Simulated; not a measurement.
# Al15N16, PBE: a self-consistent calculation at fixed positions

Program: an electronic-structure code (development build), plane waves with its own PAW datasets. The cell is a crystal's, with a point defect. It was generated, and needn't be a real material.

## Input

Lengths are in Å, energies in eV and positions fractional. Keys for the starting density, mixing and convergence are left out.

```yaml
crystal:
  lattice:
    - [-4.41875713, 4.41875713, 4.41875713]
    - [4.41875713, -4.41875713, 4.41875713]
    - [4.41875713, 4.41875713, -4.41875713]
  atoms:
    - { symbol: Al, position: [0.0, 0.25, 0.75] }
    - { symbol: Al, position: [0.0, 0.5, 0.5] }
    - { symbol: Al, position: [0.0, 0.75, 0.25] }
    - { symbol: Al, position: [0.25, 0.0, 0.75] }
    - { symbol: Al, position: [0.25, 0.25, 0.5] }
    - { symbol: Al, position: [0.25, 0.5, 0.25] }
    - { symbol: Al, position: [0.25, 0.75, 0.0] }
    - { symbol: Al, position: [0.5, 0.0, 0.5] }
    - { symbol: Al, position: [0.5, 0.25, 0.25] }
    - { symbol: Al, position: [0.5, 0.5, 0.0] }
    - { symbol: Al, position: [0.5, 0.75, 0.75] }
    - { symbol: Al, position: [0.75, 0.0, 0.25] }
    - { symbol: Al, position: [0.75, 0.25, 0.0] }
    - { symbol: Al, position: [0.75, 0.5, 0.75] }
    - { symbol: Al, position: [0.75, 0.75, 0.5] }
    - { symbol: "N", position: [0.25, 0.25, 0.25], spin: 0.75 }
    - { symbol: "N", position: [0.25, 0.5, 0.0] }
    - { symbol: "N", position: [0.25, 0.75, 0.75] }
    - { symbol: "N", position: [0.25, 0.0, 0.5] }
    - { symbol: "N", position: [0.5, 0.25, 0.0] }
    - { symbol: "N", position: [0.5, 0.5, 0.75] }
    - { symbol: "N", position: [0.5, 0.75, 0.5] }
    - { symbol: "N", position: [0.5, 0.0, 0.25] }
    - { symbol: "N", position: [0.75, 0.25, 0.75] }
    - { symbol: "N", position: [0.75, 0.5, 0.5] }
    - { symbol: "N", position: [0.75, 0.75, 0.25] }
    - { symbol: "N", position: [0.75, 0.0, 0.0], spin: 0.75 }
    - { symbol: "N", position: [0.0, 0.25, 0.5] }
    - { symbol: "N", position: [0.0, 0.5, 0.25] }
    - { symbol: "N", position: [0.0, 0.75, 0.0], spin: 0.75 }
    - { symbol: "N", position: [0.0, 0.0, 0.75], spin: 0.75 }
kpoints:
  mp_grid: { grid: [3, 3, 3], shift: [0.0, 0.0, 0.0] }
magnetization:
  spin_polarized: true
scf:
  occupations: { method: fermi_dirac }
hamiltonian:
  pseudopotentials: { kind: paw }
  xc: pbe
basis:
  ecutwfc: 420
```

## Result

- Free energy: -14240.2007 eV per cell, -459.3613 eV per atom (its zero depends on the PAW datasets)
- Energy extrapolated to zero smearing: -14240.1929 eV per cell
- Valence electrons: 125
- k-points at the start of the run: 4
- Spin: collinear
- Total spin moment of the cell: about 3.0 μB

Electrons near each atom are the smooth valence density's integral over a sphere (radii in Å: Al 1.40, N 1.02). The spheres may overlap, only waves up to 11 Å⁻¹ are summed, and the values aren't ionic charges. The spin moments are the program's own, from other spheres that don't overlap.

| Atom | Electrons | Spin moment, μB |
|---|---|---|
| Al 1 | 3.28 | 0.00 |
| Al 2 | 3.28 | 0.00 |
| Al 3 | 3.28 | 0.00 |
| Al 4 | 3.28 | 0.00 |
| Al 5 | 3.28 | 0.00 |
| Al 6 | 3.28 | 0.00 |
| Al 7 | 3.28 | 0.00 |
| Al 8 | 3.28 | 0.00 |
| Al 9 | 3.28 | 0.00 |
| Al 10 | 3.28 | 0.00 |
| Al 11 | 3.28 | 0.00 |
| Al 12 | 3.28 | 0.00 |
| Al 13 | 3.28 | 0.00 |
| Al 14 | 3.28 | 0.00 |
| Al 15 | 3.28 | 0.00 |
| N 16 | 4.86 | 0.46 |
| N 17 | 5.13 | 0.03 |
| N 18 | 5.13 | 0.03 |
| N 19 | 5.13 | 0.03 |
| N 20 | 5.13 | 0.03 |
| N 21 | 5.13 | 0.03 |
| N 22 | 5.13 | 0.03 |
| N 23 | 5.13 | 0.03 |
| N 24 | 5.13 | 0.03 |
| N 25 | 5.13 | 0.03 |
| N 26 | 5.13 | 0.03 |
| N 27 | 4.86 | 0.46 |
| N 28 | 5.13 | 0.03 |
| N 29 | 5.13 | 0.03 |
| N 30 | 4.86 | 0.46 |
| N 31 | 4.86 | 0.46 |

Long-wave Fourier components of the smooth valence density, as its integral over the cell times exp(-iG·r), in electrons:

| h k l | d, Å | Re | Im |
|---|---|---|---|
| 0 0 1 | 6.249 | -2.00 | 0.00 |
| 0 1 0 | 6.249 | -2.00 | 0.00 |
| 0 1 -1 | 6.249 | -2.00 | 0.00 |
| 1 0 0 | 6.249 | -2.00 | 0.00 |
| 1 0 -1 | 6.249 | -2.00 | 0.00 |
| 1 -1 0 | 6.249 | -2.00 | 0.00 |
| 1 1 -1 | 4.419 | -1.28 | 0.00 |
| 1 -1 1 | 4.419 | -1.28 | 0.00 |
| 1 -1 -1 | 4.419 | -1.28 | 0.00 |
| 0 2 -1 | 3.608 | -0.87 | 0.14 |
| 1 1 0 | 3.608 | -0.87 | -0.14 |
| 1 1 -2 | 3.608 | -0.87 | -0.14 |
| 2 0 -1 | 3.608 | -0.87 | 0.14 |
| 0 1 1 | 3.608 | -0.87 | -0.14 |

This state isn't known to be the ground state.
